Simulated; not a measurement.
# H8Pb8B, a composed functional: a self-consistent calculation at fixed positions

Program: an electronic-structure code (development build), plane waves with its own PAW datasets. The cell is a crystal's, with a point defect. It was generated, and needn't be a real material.

## Input

Lengths are in Å, energies in eV and positions fractional. Keys for the starting density, mixing and convergence are left out.

```yaml
crystal:
  lattice:
    - [-3.583343, 5.634572, 4.283053]
    - [4.349169, -5.500491, 4.238099]
    - [3.698959, 5.586533, -4.111273]
  atoms:
    - { symbol: H, position: [0.228159, 0.48225, 0.92649] }
    - { symbol: H, position: [0.428258, 0.001994, 0.237382] }
    - { symbol: H, position: [0.774552, 0.496975, 0.057314] }
    - { symbol: H, position: [0.571809, 0.996301, 0.756557] }
    - { symbol: H, position: [0.441398, 0.517628, 0.271657] }
    - { symbol: H, position: [0.765928, 0.971359, 0.399641] }
    - { symbol: H, position: [0.554717, 0.477118, 0.718363] }
    - { symbol: H, position: [0.235507, 0.015795, 0.556693] }
    - { symbol: Pb, position: [0.226609, 0.489275, 0.730541] }
    - { symbol: Pb, position: [0.238261, 0.010486, 0.250434] }
    - { symbol: Pb, position: [0.781641, 0.506421, 0.26722] }
    - { symbol: Pb, position: [0.750076, 0.99503, 0.77899] }
    - { symbol: Pb, position: [0.255648, 0.518529, 0.269436] }
    - { symbol: Pb, position: [0.757772, 0.991619, 0.232334] }
    - { symbol: Pb, position: [0.744914, 0.4667, 0.696869] }
    - { symbol: Pb, position: [0.232601, 0.024637, 0.777211] }
    - { symbol: B, position: [0.993319, 0.990542, 0.454342] }
kpoints:
  mp_grid: { grid: [3, 3, 3], shift: [0.0, 0.5, 0.0] }
magnetization:
  spin_polarized: false
scf:
  occupations: { method: fermi_dirac }
  lower_state_search: "off"
hamiltonian:
  pseudopotentials: { kind: paw }
  xc: { exchange: rpbe, correlation: none }
basis:
  ecutwfc: 420
```

## Result

- Free energy: -94529.2090 eV per cell, -5560.5417 eV per atom (its zero depends on the PAW datasets)
- Energy extrapolated to zero smearing: -94529.0822 eV per cell
- Valence electrons: 123
- k-points at the start of the run: 14
- Spin: not polarised

Electrons near each atom are the smooth valence density's integral over a sphere (radii in Å: H 0.66, Pb 1.40, B 1.15). The spheres may overlap, only waves up to 11 Å⁻¹ are summed, and the values aren't ionic charges.

| Atom | Electrons |
|---|---|
| H 1 | 0.78 |
| H 2 | 0.79 |
| H 3 | 0.75 |
| H 4 | 0.88 |
| H 5 | 0.84 |
| H 6 | 0.90 |
| H 7 | 0.79 |
| H 8 | 0.72 |
| Pb 9 | 12.10 |
| Pb 10 | 12.19 |
| Pb 11 | 12.07 |
| Pb 12 | 12.23 |
| Pb 13 | 12.19 |
| Pb 14 | 12.29 |
| Pb 15 | 12.12 |
| Pb 16 | 12.00 |
| B 17 | 2.32 |

Long-wave Fourier components of the smooth valence density, as its integral over the cell times exp(-iG·r), in electrons:

| h k l | d, Å | Re | Im |
|---|---|---|---|
| 1 0 0 | 6.876 | 5.94 | 0.09 |
| 0 1 -1 | 6.682 | 1.61 | 0.88 |
| 0 0 1 | 6.571 | -5.20 | -1.77 |
| 1 -1 0 | 6.460 | 3.27 | 0.69 |
| 0 1 0 | 6.160 | 2.77 | -2.91 |
| 1 -1 1 | 5.608 | -2.24 | 3.52 |
| 1 0 -1 | 5.546 | -2.28 | 0.66 |
| 1 1 -1 | 4.253 | -2.51 | 3.24 |
| 1 0 1 | 4.222 | -1.43 | -1.74 |
| 1 -2 1 | 4.075 | -2.65 | 0.86 |
| 1 -1 -1 | 4.002 | -0.34 | 3.36 |
| 2 -1 0 | 3.957 | 2.02 | -5.85 |
| 0 1 -2 | 3.930 | 1.30 | -7.34 |
| 1 1 0 | 3.752 | 0.31 | 0.38 |

This state isn't known to be the ground state.
